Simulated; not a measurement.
# B2Os3Lu, a composed functional: a self-consistent calculation at fixed positions

Program: an electronic-structure code (development build), plane waves with its own PAW datasets. The cell matches entry 1510750 of the Crystallography Open Database, at 1.024 times its volume per atom.

## Input

Lengths are in Å, energies in eV and positions fractional. Keys for the starting density, mixing and convergence are left out.

```yaml
crystal:
  lattice:
    - [5.497421, 0.0, 0.0]
    - [-2.748711, 4.760908, 0.0]
    - [0.0, 0.0, 3.087827]
  atoms:
    - { symbol: B, position: [0.3333, 0.6667, 0.0] }
    - { symbol: B, position: [0.6666, 0.3333, 0.0] }
    - { symbol: Os, position: [0.5, 0.0, 0.5] }
    - { symbol: Os, position: [0.5, 0.5, 0.5] }
    - { symbol: Os, position: [0.0, 0.5, 0.5] }
    - { symbol: Lu, position: [0.0, 0.0, 0.0] }
kpoints:
  mp_grid: { grid: [4, 4, 6], shift: [0.0, 0.0, 0.0] }
magnetization:
  spin_polarized: false
scf:
  occupations: { method: fermi_dirac }
  lower_state_search: "off"
hamiltonian:
  pseudopotentials: { kind: paw }
  xc: { exchange: r2scan, correlation: pbe }
basis:
  ecutwfc: 500
```

## Result

- Free energy: -49243.2767 eV per cell, -8207.2128 eV per atom (its zero depends on the PAW datasets)
- Energy extrapolated to zero smearing: -49243.2001 eV per cell
- Valence electrons: 79
- k-points at the start of the run: 28
- Spin: not polarised

Electrons near each atom are the smooth valence density's integral over a sphere (radii in Å: B 1.15, Os 1.40, Lu 1.40). The spheres may overlap, only waves up to 11 Å⁻¹ are summed, and the values aren't ionic charges.

| Atom | Electrons |
|---|---|
| B 1 | 3.27 |
| B 2 | 3.27 |
| Os 3 | 15.18 |
| Os 4 | 15.18 |
| Os 5 | 15.18 |
| Lu 6 | 22.90 |

Long-wave Fourier components of the smooth valence density, as its integral over the cell times exp(-iG·r), in electrons:

| h k l | d, Å | Re | Im |
|---|---|---|---|
| 0 1 0 | 4.761 | 6.24 | 0.00 |
| 1 0 0 | 4.761 | 6.24 | 0.00 |
| 1 -1 0 | 4.761 | 6.24 | 0.00 |
| 0 0 1 | 3.088 | -7.76 | 0.00 |
| 1 -2 0 | 2.749 | 10.2 | 0.00 |
| 1 1 0 | 2.749 | 10.2 | 0.00 |
| 2 -1 0 | 2.749 | 10.2 | 0.00 |
| 0 1 1 | 2.591 | 22.2 | 0.00 |
| 0 1 -1 | 2.591 | 22.2 | 0.00 |
| 1 0 1 | 2.591 | 22.2 | 0.00 |
| 1 0 -1 | 2.591 | 22.2 | 0.00 |
| 1 -1 1 | 2.591 | 22.2 | 0.00 |
| 1 -1 -1 | 2.591 | 22.2 | 0.00 |
| 0 2 0 | 2.381 | 34.1 | 0.00 |

This state isn't known to be the ground state.
